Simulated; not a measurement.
# Ge2O9MgBa3, revPBE: a self-consistent calculation at fixed positions

Program: an electronic-structure code (development build), plane waves with its own PAW datasets. The cell is a known structure type with other elements put in, at an estimated volume. It was generated, and needn't be a real material.

## Input

Lengths are in Å, energies in eV and positions fractional. Keys for the starting density, mixing and convergence are left out.

```yaml
crystal:
  lattice:
    - [2.887335, 5.001009, 0.0]
    - [-2.887335, 5.001009, 0.0]
    - [0.0, 0.0, 7.249879]
  atoms:
    - { symbol: Ge, position: [0.3333, 0.3334, 0.1667] }
    - { symbol: Ge, position: [0.6667, 0.6666, 0.8333] }
    - { symbol: O, position: [0.1667, 0.6666, 0.3333] }
    - { symbol: O, position: [0.1667, 0.1667, 0.3333] }
    - { symbol: O, position: [0.6666, 0.1667, 0.3333] }
    - { symbol: O, position: [0.8333, 0.3334, 0.6667] }
    - { symbol: O, position: [0.3334, 0.8333, 0.6667] }
    - { symbol: O, position: [0.8333, 0.8333, 0.6667] }
    - { symbol: Mg, position: [0.0, 0.0, 0.5] }
    - { symbol: Ba, position: [0.0, 0.0, 0.0] }
    - { symbol: O, position: [0.5, 0.5, 0.0] }
    - { symbol: O, position: [0.0, 0.5, 0.0] }
    - { symbol: O, position: [0.5, 0.0, 0.0] }
    - { symbol: Ba, position: [0.3333, 0.3334, 0.6667] }
    - { symbol: Ba, position: [0.6667, 0.6666, 0.3333] }
kpoints:
  mp_grid: { grid: [4, 4, 3], shift: [0.0, 0.0, 0.5] }
magnetization:
  spin_polarized: false
scf:
  occupations: { method: fermi_dirac }
  lower_state_search: "off"
hamiltonian:
  pseudopotentials: { kind: paw }
  xc: revpbe
basis:
  ecutwfc: 420
```

## Result

- Free energy: -33519.1175 eV per cell, -2234.6078 eV per atom (its zero depends on the PAW datasets)
- Energy extrapolated to zero smearing: -33518.9441 eV per cell
- Valence electrons: 122
- k-points at the start of the run: 17
- Spin: not polarised

Electrons near each atom are the smooth valence density's integral over a sphere (radii in Å: Ge 1.40, O 0.95, Mg 1.40, Ba 1.40). The spheres may overlap, only waves up to 11 Å⁻¹ are summed, and the values aren't ionic charges.

| Atom | Electrons |
|---|---|
| Ge 1 | 13.18 |
| Ge 2 | 13.18 |
| O 3 | 5.58 |
| O 4 | 5.58 |
| O 5 | 5.58 |
| O 6 | 5.58 |
| O 7 | 5.58 |
| O 8 | 5.58 |
| Mg 9 | 9.73 |
| Ba 10 | 7.38 |
| O 11 | 5.62 |
| O 12 | 5.62 |
| O 13 | 5.62 |
| Ba 14 | 7.37 |
| Ba 15 | 7.37 |

Long-wave Fourier components of the smooth valence density, as its integral over the cell times exp(-iG·r), in electrons:

| h k l | d, Å | Re | Im |
|---|---|---|---|
| 0 0 1 | 7.250 | 3.56 | 0.00 |
| 0 1 0 | 5.001 | -3.23 | 0.00 |
| 1 0 0 | 5.001 | -3.21 | 0.00 |
| 1 1 0 | 5.001 | -3.21 | 0.00 |
| 0 1 1 | 4.117 | -29.2 | 0.00 |
| 0 1 -1 | 4.117 | 2.97 | 0.00 |
| 1 1 1 | 4.117 | 2.97 | 0.00 |
| 1 1 -1 | 4.117 | -29.2 | 0.00 |
| 1 0 1 | 4.117 | -29.2 | 0.00 |
| 1 0 -1 | 4.117 | 2.97 | 0.00 |
| 0 0 2 | 3.625 | -2.82 | 0.00 |
| 0 1 2 | 2.935 | -2.25 | 0.00 |
| 0 1 -2 | 2.935 | 22.3 | 0.00 |
| 1 0 2 | 2.935 | -2.26 | 0.00 |

This state isn't known to be the ground state.
